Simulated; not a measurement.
# Cs2La2Cd2Se6, a composed functional: a self-consistent calculation at fixed positions

Program: an electronic-structure code (development build), plane waves with its own PAW datasets. The cell is a known structure type with other elements put in, then strained and with its atoms displaced. It was generated, and needn't be a real material.

## Input

Lengths are in Å, energies in eV and positions fractional. Keys for the starting density, mixing and convergence are left out.

```yaml
crystal:
  lattice:
    - [4.30977, 0.015597, -0.012752]
    - [2.125392, -8.166489, 0.012416]
    - [0.033677, 0.026245, -11.374133]
  atoms:
    - { symbol: Cs, position: [0.721906, 0.514325, 0.750099] }
    - { symbol: Cs, position: [0.252191, 0.481877, 0.239729] }
    - { symbol: La, position: [0.99731, 0.002022, 0.995759] }
    - { symbol: La, position: [0.038623, 0.002945, 0.503816] }
    - { symbol: Cd, position: [0.444314, 0.056767, 0.743562] }
    - { symbol: Cd, position: [0.540465, 0.937082, 0.254097] }
    - { symbol: Se, position: [0.397691, 0.222514, 0.950865] }
    - { symbol: Se, position: [0.642541, 0.742065, 0.430068] }
    - { symbol: Se, position: [0.621971, 0.766835, 0.063436] }
    - { symbol: Se, position: [0.369038, 0.245949, 0.554063] }
    - { symbol: Se, position: [0.077536, 0.896733, 0.75229] }
    - { symbol: Se, position: [0.94755, 0.11601, 0.246135] }
kpoints:
  mp_grid: { grid: [4, 3, 2], shift: [0.0, 0.5, 0.5] }
magnetization:
  spin_polarized: false
scf:
  occupations: { method: gaussian, width: 0.0908 }
  lower_state_search: "off"
hamiltonian:
  pseudopotentials: { kind: paw }
  xc: { exchange: r2scan, correlation: pbe }
basis:
  ecutwfc: 500
```

## Result

- Free energy: -73319.9376 eV per cell, -6109.9948 eV per atom (its zero depends on the PAW datasets)
- Energy extrapolated to zero smearing: -73319.9376 eV per cell
- Valence electrons: 176
- k-points at the start of the run: 12
- Spin: not polarised

Electrons near each atom are the smooth valence density's integral over a sphere (radii in Å: Cs 1.40, La 1.40, Cd 1.40, Se 1.40). The spheres may overlap, only waves up to 11 Å⁻¹ are summed, and the values aren't ionic charges.

| Atom | Electrons |
|---|---|
| Cs 1 | 6.69 |
| Cs 2 | 6.71 |
| La 3 | 8.19 |
| La 4 | 8.13 |
| Cd 5 | 18.90 |
| Cd 6 | 18.87 |
| Se 7 | 15.16 |
| Se 8 | 15.10 |
| Se 9 | 15.15 |
| Se 10 | 15.12 |
| Se 11 | 15.35 |
| Se 12 | 15.20 |

Long-wave Fourier components of the smooth valence density, as its integral over the cell times exp(-iG·r), in electrons:

| h k l | d, Å | Re | Im |
|---|---|---|---|
| 0 0 1 | 11.374 | 0.30 | -2.33 |
| 0 1 0 | 8.174 | 65.6 | -0.57 |
| 0 1 -1 | 6.652 | -11.5 | -1.81 |
| 0 1 1 | 6.623 | 17.7 | 2.21 |
| 0 0 2 | 5.687 | -18.3 | -1.48 |
| 0 1 -2 | 4.678 | -21.5 | -2.84 |
| 0 1 2 | 4.658 | -27.7 | -3.50 |
| 1 0 0 | 4.175 | -32.3 | -2.94 |
| 1 1 0 | 4.160 | -33.9 | -6.18 |
| 0 2 0 | 4.087 | -1.35 | -3.28 |
| 1 0 1 | 3.928 | 22.2 | 2.16 |
| 1 1 1 | 3.913 | -10.9 | 5.90 |
| 1 0 -1 | 3.910 | -24.5 | 1.85 |
| 1 1 -1 | 3.901 | 13.8 | -1.41 |

This state isn't known to be the ground state.
